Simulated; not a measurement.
# O6Se2Rh6N2, r2SCAN: a self-consistent calculation at fixed positions

Program: an electronic-structure code (development build), plane waves with its own PAW datasets. The cell is a known structure type with other elements put in, at an estimated volume. It was generated, and needn't be a real material.

## Input

Lengths are in Å, energies in eV and positions fractional. Keys for the starting density, mixing and convergence are left out.

```yaml
crystal:
  lattice:
    - [3.941936, 2.275879, 3.53169]
    - [-3.941936, 2.275879, 3.53169]
    - [0.0, -4.551758, 3.53169]
  atoms:
    - { symbol: O, position: [0.1848, 0.1373, 0.8483] }
    - { symbol: O, position: [0.8483, 0.1848, 0.1373] }
    - { symbol: O, position: [0.1373, 0.8483, 0.1848] }
    - { symbol: O, position: [0.3483, 0.6373, 0.6848] }
    - { symbol: O, position: [0.6373, 0.6848, 0.3483] }
    - { symbol: O, position: [0.6848, 0.3483, 0.6373] }
    - { symbol: Se, position: [0.0, 0.0, 0.0] }
    - { symbol: Se, position: [0.5, 0.5, 0.5] }
    - { symbol: Rh, position: [0.9859, 0.8343, 0.5198] }
    - { symbol: Rh, position: [0.5198, 0.9859, 0.8343] }
    - { symbol: Rh, position: [0.8343, 0.5198, 0.9859] }
    - { symbol: Rh, position: [0.0198, 0.3343, 0.4859] }
    - { symbol: Rh, position: [0.3343, 0.4859, 0.0198] }
    - { symbol: Rh, position: [0.4859, 0.0198, 0.3343] }
    - { symbol: "N", position: [0.8523, 0.8523, 0.8523] }
    - { symbol: "N", position: [0.3523, 0.3523, 0.3523] }
kpoints:
  mp_grid: { grid: [3, 3, 3], shift: [0.0, 0.0, 0.0] }
magnetization:
  spin_polarized: false
scf:
  occupations: { method: fermi_dirac, width: 0.0102 }
  lower_state_search: "off"
hamiltonian:
  pseudopotentials: { kind: paw }
  xc: r2scan
basis:
  ecutwfc: 500
```

## Result

- Free energy: -53603.8613 eV per cell, -3350.2413 eV per atom (its zero depends on the PAW datasets)
- Energy extrapolated to zero smearing: -53603.8573 eV per cell
- Valence electrons: 180
- k-points at the start of the run: 6
- Spin: not polarised

Electrons near each atom are the smooth valence density's integral over a sphere (radii in Å: O 0.95, Se 1.40, Rh 1.40, N 1.02). The spheres may overlap, only waves up to 11 Å⁻¹ are summed, and the values aren't ionic charges.

| Atom | Electrons |
|---|---|
| O 1 | 6.00 |
| O 2 | 6.00 |
| O 3 | 6.00 |
| O 4 | 6.00 |
| O 5 | 6.00 |
| O 6 | 6.00 |
| Se 7 | 19.78 |
| Se 8 | 19.78 |
| Rh 9 | 16.20 |
| Rh 10 | 16.20 |
| Rh 11 | 16.20 |
| Rh 12 | 16.20 |
| Rh 13 | 16.20 |
| Rh 14 | 16.20 |
| N 15 | 5.49 |
| N 16 | 5.49 |

Long-wave Fourier components of the smooth valence density, as its integral over the cell times exp(-iG·r), in electrons:

| h k l | d, Å | Re | Im |
|---|---|---|---|
| 0 1 1 | 4.185 | 7.10 | 1.39 |
| 1 0 1 | 4.185 | 7.10 | 1.39 |
| 1 1 0 | 4.185 | 7.10 | 1.39 |
| 0 1 -1 | 3.942 | 13.9 | 0.00 |
| 1 0 -1 | 3.942 | 13.9 | 0.00 |
| 1 -1 0 | 3.942 | 13.9 | 0.00 |
| 0 2 0 | 2.870 | 39.2 | 16.0 |
| 2 0 0 | 2.870 | 39.2 | 16.0 |
| 0 0 2 | 2.870 | 39.2 | 16.0 |
| 0 2 1 | 2.630 | 27.1 | -13.8 |
| 1 2 0 | 2.630 | -27.1 | 13.8 |
| 2 0 1 | 2.630 | -27.1 | 13.8 |
| 2 1 0 | 2.630 | 27.1 | -13.8 |
| 0 1 2 | 2.630 | -27.1 | 13.8 |

This state isn't known to be the ground state.
